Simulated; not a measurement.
# Si4Nb4Rh4, a composed functional: a self-consistent calculation at fixed positions

Program: an electronic-structure code (development build), plane waves with its own PAW datasets. The cell is a known structure type with other elements put in, at an estimated volume. It was generated, and needn't be a real material.

## Input

Lengths are in Å, energies in eV and positions fractional. Keys for the starting density, mixing and convergence are left out.

```yaml
crystal:
  lattice:
    - [6.281004, 0.0, 0.0]
    - [0.0, 3.727498, 0.0]
    - [0.0, 0.0, 7.153795]
  atoms:
    - { symbol: Si, position: [0.7327, 0.25, 0.3772] }
    - { symbol: Si, position: [0.7673, 0.75, 0.8772] }
    - { symbol: Si, position: [0.2327, 0.25, 0.1228] }
    - { symbol: Si, position: [0.2673, 0.75, 0.6228] }
    - { symbol: Nb, position: [0.97618, 0.25, 0.6721] }
    - { symbol: Nb, position: [0.52382, 0.75, 0.1721] }
    - { symbol: Nb, position: [0.47618, 0.25, 0.8279] }
    - { symbol: Nb, position: [0.02382, 0.75, 0.3279] }
    - { symbol: Rh, position: [0.35459, 0.25, 0.43558] }
    - { symbol: Rh, position: [0.14541, 0.75, 0.93558] }
    - { symbol: Rh, position: [0.85459, 0.25, 0.06442] }
    - { symbol: Rh, position: [0.64541, 0.75, 0.56442] }
kpoints:
  mp_grid: { grid: [3, 5, 3], shift: [0.5, 0.5, 0.0] }
magnetization:
  spin_polarized: false
scf:
  occupations: { method: fermi_dirac }
  lower_state_search: "off"
hamiltonian:
  pseudopotentials: { kind: paw }
  xc: { exchange: r2scan, correlation: pbesol }
basis:
  ecutwfc: 500
```

## Result

- Free energy: -46550.6446 eV per cell, -3879.2204 eV per atom (its zero depends on the PAW datasets)
- Energy extrapolated to zero smearing: -46550.5930 eV per cell
- Valence electrons: 136
- k-points at the start of the run: 12
- Spin: not polarised

Electrons near each atom are the smooth valence density's integral over a sphere (radii in Å: Si 1.40, Nb 1.40, Rh 1.40). The spheres may overlap, only waves up to 11 Å⁻¹ are summed, and the values aren't ionic charges.

| Atom | Electrons |
|---|---|
| Si 1 | 4.31 |
| Si 2 | 4.31 |
| Si 3 | 4.31 |
| Si 4 | 4.31 |
| Nb 5 | 11.41 |
| Nb 6 | 11.41 |
| Nb 7 | 11.41 |
| Nb 8 | 11.41 |
| Rh 9 | 16.86 |
| Rh 10 | 16.86 |
| Rh 11 | 16.86 |
| Rh 12 | 16.86 |

Long-wave Fourier components of the smooth valence density, as its integral over the cell times exp(-iG·r), in electrons:

| h k l | d, Å | Re | Im |
|---|---|---|---|
| 1 0 1 | 4.720 | 13.9 | 0.00 |
| 1 0 -1 | 4.720 | 13.9 | 0.00 |
| 0 0 2 | 3.577 | 16.0 | 0.00 |
| 0 1 1 | 3.306 | 4.16 | 0.00 |
| 0 1 -1 | 3.306 | -4.16 | 0.00 |
| 2 0 0 | 3.140 | 10.9 | 0.00 |
| 1 0 2 | 3.108 | 23.9 | 0.00 |
| 1 0 -2 | 3.108 | -23.9 | 0.00 |
| 1 1 1 | 2.925 | 25.8 | 0.00 |
| 1 1 -1 | 2.925 | 25.8 | 0.00 |
| 1 -1 1 | 2.925 | -25.8 | 0.00 |
| 1 -1 -1 | 2.925 | -25.8 | 0.00 |
| 2 0 1 | 2.876 | 8.52 | 0.00 |
| 2 0 -1 | 2.876 | -8.52 | 0.00 |

This state isn't known to be the ground state.
